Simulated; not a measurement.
# VF6Rb2, r2SCAN: a self-consistent calculation at fixed positions

Program: an electronic-structure code (development build), plane waves with its own PAW datasets. The cell is a known structure type with other elements put in, at an estimated volume. It was generated, and needn't be a real material.

## Input

Lengths are in Å, energies in eV and positions fractional. Keys for the starting density, mixing and convergence are left out.

```yaml
crystal:
  lattice:
    - [0.0, 4.27371365, 4.27371365]
    - [4.27371365, 0.0, 4.27371365]
    - [4.27371365, 4.27371365, 0.0]
  atoms:
    - { symbol: V, position: [0.0, 0.0, 0.0] }
    - { symbol: F, position: [0.79, 0.21, 0.21] }
    - { symbol: F, position: [0.21, 0.79, 0.21] }
    - { symbol: F, position: [0.21, 0.79, 0.79] }
    - { symbol: F, position: [0.79, 0.21, 0.79] }
    - { symbol: F, position: [0.21, 0.21, 0.79] }
    - { symbol: F, position: [0.79, 0.79, 0.21] }
    - { symbol: Rb, position: [0.25, 0.25, 0.25] }
    - { symbol: Rb, position: [0.75, 0.75, 0.75] }
kpoints:
  mp_grid: { grid: [4, 4, 4], shift: [0.0, 0.0, 0.0] }
magnetization:
  spin_polarized: false
scf:
  occupations: { method: cold, width: 0.0921 }
  lower_state_search: "off"
hamiltonian:
  pseudopotentials: { kind: paw }
  xc: r2scan
basis:
  ecutwfc: 500
```

## Result

- Free energy: -14342.3753 eV per cell, -1593.5973 eV per atom (its zero depends on the PAW datasets)
- Energy extrapolated to zero smearing: -14342.3555 eV per cell
- Valence electrons: 73
- k-points at the start of the run: 8
- Spin: not polarised

Electrons near each atom are the smooth valence density's integral over a sphere (radii in Å: V 1.40, F 0.96, Rb 1.40). The spheres may overlap, only waves up to 11 Å⁻¹ are summed, and the values aren't ionic charges.

| Atom | Electrons |
|---|---|
| V 1 | 14.73 |
| F 2 | 6.77 |
| F 3 | 6.77 |
| F 4 | 6.77 |
| F 5 | 6.77 |
| F 6 | 6.77 |
| F 7 | 6.77 |
| Rb 8 | 7.45 |
| Rb 9 | 7.45 |

Long-wave Fourier components of the smooth valence density, as its integral over the cell times exp(-iG·r), in electrons:

| h k l | d, Å | Re | Im |
|---|---|---|---|
| 0 0 1 | 4.935 | 20.1 | 0.00 |
| 0 1 0 | 4.935 | 20.1 | 0.00 |
| 1 0 0 | 4.935 | 20.1 | 0.00 |
| 1 1 1 | 4.935 | 20.1 | 0.00 |
| 0 1 1 | 4.274 | 12.3 | 0.00 |
| 1 0 1 | 4.274 | 12.3 | 0.00 |
| 1 1 0 | 4.274 | 12.3 | 0.00 |
| 0 1 -1 | 3.022 | 8.26 | 0.00 |
| 1 0 -1 | 3.022 | 8.26 | 0.00 |
| 1 1 2 | 3.022 | 8.26 | 0.00 |
| 1 2 1 | 3.022 | 8.26 | 0.00 |
| 1 -1 0 | 3.022 | 8.26 | 0.00 |
| 2 1 1 | 3.022 | 8.26 | 0.00 |
| 0 1 2 | 2.577 | 5.34 | 0.00 |

This state isn't known to be the ground state.
